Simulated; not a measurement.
# Rb2Lu2O4, PBE: a self-consistent calculation at fixed positions

Program: an electronic-structure code (development build), plane waves with its own PAW datasets. The cell is strained, with displaced atoms. It was generated, and needn't be a real material.

## Input

Lengths are in Å, energies in eV and positions fractional. Keys for the starting density, mixing and convergence are left out.

```yaml
crystal:
  lattice:
    - [5.118873, 3.139036, -0.146127]
    - [-1.69164, 3.113661, -0.023831]
    - [1.591489, 0.928406, 6.254316]
  atoms:
    - { symbol: Rb, position: [0.995661, 0.004717, 0.989274] }
    - { symbol: Rb, position: [0.504302, 0.513676, 0.00011] }
    - { symbol: Lu, position: [0.002465, 0.504637, 0.494985] }
    - { symbol: Lu, position: [0.503836, 0.005763, 0.502814] }
    - { symbol: O, position: [0.27746, 0.498367, 0.665464] }
    - { symbol: O, position: [0.771742, 0.019046, 0.673324] }
    - { symbol: O, position: [0.222114, 0.008476, 0.334143] }
    - { symbol: O, position: [0.7252, 0.501598, 0.329351] }
kpoints:
  mp_grid: { grid: [3, 5, 3], shift: [0.0, 0.5, 0.5] }
magnetization:
  spin_polarized: false
scf:
  occupations: { method: methfessel_paxton, width: 0.21 }
  lower_state_search: "off"
hamiltonian:
  pseudopotentials: { kind: paw }
  xc: pbe
basis:
  ecutwfc: 420
```

## Result

- Free energy: -38280.2563 eV per cell, -4785.0320 eV per atom (its zero depends on the PAW datasets)
- Energy extrapolated to zero smearing: -38280.2563 eV per cell
- Valence electrons: 92
- k-points at the start of the run: 23
- Spin: not polarised

Electrons near each atom are the smooth valence density's integral over a sphere (radii in Å: Rb 1.40, Lu 1.40, O 0.95). The spheres may overlap, only waves up to 11 Å⁻¹ are summed, and the values aren't ionic charges.

| Atom | Electrons |
|---|---|
| Rb 1 | 7.54 |
| Rb 2 | 7.54 |
| Lu 3 | 23.05 |
| Lu 4 | 23.06 |
| O 5 | 5.68 |
| O 6 | 5.68 |
| O 7 | 5.68 |
| O 8 | 5.68 |

Long-wave Fourier components of the smooth valence density, as its integral over the cell times exp(-iG·r), in electrons:

| h k l | d, Å | Re | Im |
|---|---|---|---|
| 0 0 1 | 6.297 | -41.7 | 0.21 |
| 1 0 0 | 5.793 | -0.09 | 0.62 |
| 1 0 1 | 4.951 | -0.05 | -0.30 |
| 1 0 -1 | 3.800 | 0.13 | 1.27 |
| 0 1 0 | 3.538 | -0.03 | -0.72 |
| 0 0 2 | 3.148 | 34.2 | 1.15 |
| 1 0 2 | 3.127 | -0.12 | 2.35 |
| 0 1 -1 | 3.101 | -0.31 | -0.56 |
| 1 1 0 | 3.095 | -23.0 | 1.20 |
| 0 1 1 | 3.069 | 0.50 | 2.05 |
| 1 -1 0 | 2.950 | -23.2 | 0.14 |
| 2 0 1 | 2.936 | -22.4 | 1.40 |
| 1 1 1 | 2.930 | 24.9 | -1.04 |
| 2 0 0 | 2.897 | 24.6 | -1.52 |

This state isn't known to be the ground state.
